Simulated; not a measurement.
# Ni2SnV, PBE: a self-consistent calculation at fixed positions

Program: an electronic-structure code (development build), plane waves with its own PAW datasets. The cell is strained, with displaced atoms. It was generated, and needn't be a real material.

## Input

Lengths are in Å, energies in eV and positions fractional. Keys for the starting density, mixing and convergence are left out.

```yaml
crystal:
  lattice:
    - [0.046967, 2.974396, 2.920344]
    - [2.949636, -0.034377, 3.001688]
    - [2.969196, 3.0753, -0.053937]
  atoms:
    - { symbol: Ni, position: [0.232882, 0.261406, 0.256265] }
    - { symbol: Ni, position: [0.742819, 0.76616, 0.74] }
    - { symbol: Sn, position: [0.003111, 0.03183, 0.97705] }
    - { symbol: V, position: [0.51083, 0.484077, 0.502412] }
kpoints:
  mp_grid: { grid: [5, 5, 5], shift: [0.5, 0.0, 0.0] }
magnetization:
  spin_polarized: false
scf:
  occupations: { method: fermi_dirac }
  lower_state_search: "off"
hamiltonian:
  pseudopotentials: { kind: paw }
  xc: pbe
basis:
  ecutwfc: 420
```

## Result

- Free energy: -20616.3768 eV per cell, -5154.0942 eV per atom (its zero depends on the PAW datasets)
- Energy extrapolated to zero smearing: -20616.3064 eV per cell
- Valence electrons: 63
- k-points at the start of the run: 63
- Spin: not polarised

Electrons near each atom are the smooth valence density's integral over a sphere (radii in Å: Ni 1.38, Sn 1.40, V 1.40). The spheres may overlap, only waves up to 11 Å⁻¹ are summed, and the values aren't ionic charges.

| Atom | Electrons |
|---|---|
| Ni 1 | 18.00 |
| Ni 2 | 17.99 |
| Sn 3 | 12.74 |
| V 4 | 12.35 |

Long-wave Fourier components of the smooth valence density, as the integral over the cell of the density times exp(-iG·r), in electrons:

| h k l | d, Å | Re | Im |
|---|---|---|---|
| 0 0 1 | 3.515 | -1.60 | 1.46 |
| 0 1 0 | 3.485 | 0.28 | -2.80 |
| 1 1 1 | 3.435 | 0.08 | -0.85 |
| 1 0 0 | 3.362 | 0.86 | 0.51 |
| 1 0 1 | 3.039 | -10.8 | -2.12 |
| 1 1 0 | 2.986 | -11.0 | -1.23 |
| 0 1 1 | 2.935 | -10.8 | 2.29 |
| 0 1 -1 | 2.179 | 34.0 | -3.44 |
| 1 1 2 | 2.136 | 33.8 | 0.69 |
| 1 2 1 | 2.104 | 33.0 | -2.66 |
| 1 -1 0 | 2.088 | 32.7 | 3.51 |
| 2 1 1 | 2.083 | 32.9 | 0.86 |
| 1 0 -1 | 2.083 | 32.8 | 0.19 |
| 1 0 2 | 1.857 | 0.75 | 1.90 |

This state isn't known to be the ground state. Spin polarisation was switched off, and a magnetic state may lie much lower.
